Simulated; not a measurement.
# Hg2Si4, PBE: a self-consistent calculation at fixed positions

Program: an electronic-structure code (development build), plane waves with its own PAW datasets. The cell is a known structure type with other elements put in, at an estimated volume. It was generated, and needn't be a real material.

## Input

Lengths are in Å, energies in eV and positions fractional. Keys for the starting density, mixing and convergence are left out.

```yaml
crystal:
  lattice:
    - [0.0, 3.978953, 0.0]
    - [3.978953, 0.0, 0.0]
    - [1.989477, 1.989477, -6.887615]
  atoms:
    - { symbol: Hg, position: [0.0, 0.0, 0.0] }
    - { symbol: Hg, position: [0.75, 0.25, 0.5] }
    - { symbol: Si, position: [0.417, 0.417, 0.166] }
    - { symbol: Si, position: [0.167, 0.667, 0.666] }
    - { symbol: Si, position: [0.333, 0.833, 0.334] }
    - { symbol: Si, position: [0.583, 0.583, 0.834] }
kpoints:
  mp_grid: { grid: [5, 5, 3], shift: [0.5, 0.5, 0.0] }
magnetization:
  spin_polarized: false
scf:
  occupations: { method: fermi_dirac }
  lower_state_search: "off"
hamiltonian:
  pseudopotentials: { kind: paw }
  xc: pbe
basis:
  ecutwfc: 420
```

## Result

- Free energy: -30167.0406 eV per cell, -5027.8401 eV per atom (its zero depends on the PAW datasets)
- Energy extrapolated to zero smearing: -30167.0161 eV per cell
- Valence electrons: 56
- k-points at the start of the run: 24
- Spin: not polarised

Electrons near each atom are the smooth valence density's integral over a sphere (radii in Å: Hg 1.40, Si 1.40). The spheres may overlap, only waves up to 11 Å⁻¹ are summed, and the values aren't ionic charges.

| Atom | Electrons |
|---|---|
| Hg 1 | 18.61 |
| Hg 2 | 18.61 |
| Si 3 | 3.56 |
| Si 4 | 3.56 |
| Si 5 | 3.56 |
| Si 6 | 3.56 |

Long-wave Fourier components of the smooth valence density, as its integral over the cell times exp(-iG·r), in electrons:

| h k l | d, Å | Re | Im |
|---|---|---|---|
| 0 1 0 | 3.823 | 11.6 | -11.6 |
| 0 1 1 | 3.823 | 11.6 | 11.6 |
| 1 0 0 | 3.823 | 11.6 | 11.6 |
| 1 0 1 | 3.823 | 11.6 | -11.6 |
| 0 0 2 | 3.444 | 24.7 | 0.00 |
| 0 1 2 | 3.007 | 12.5 | -12.5 |
| 0 1 -1 | 3.007 | 12.5 | 12.5 |
| 1 0 2 | 3.007 | 12.5 | 12.5 |
| 1 0 -1 | 3.007 | 12.5 | -12.5 |
| 1 1 0 | 2.605 | 23.2 | 0.00 |
| 1 1 2 | 2.605 | 23.2 | 0.00 |
| 1 -1 1 | 2.605 | 23.2 | 0.00 |
| 1 -1 -1 | 2.605 | 23.2 | 0.00 |
| 0 1 3 | 2.265 | 9.72 | 9.72 |

This state isn't known to be the ground state.
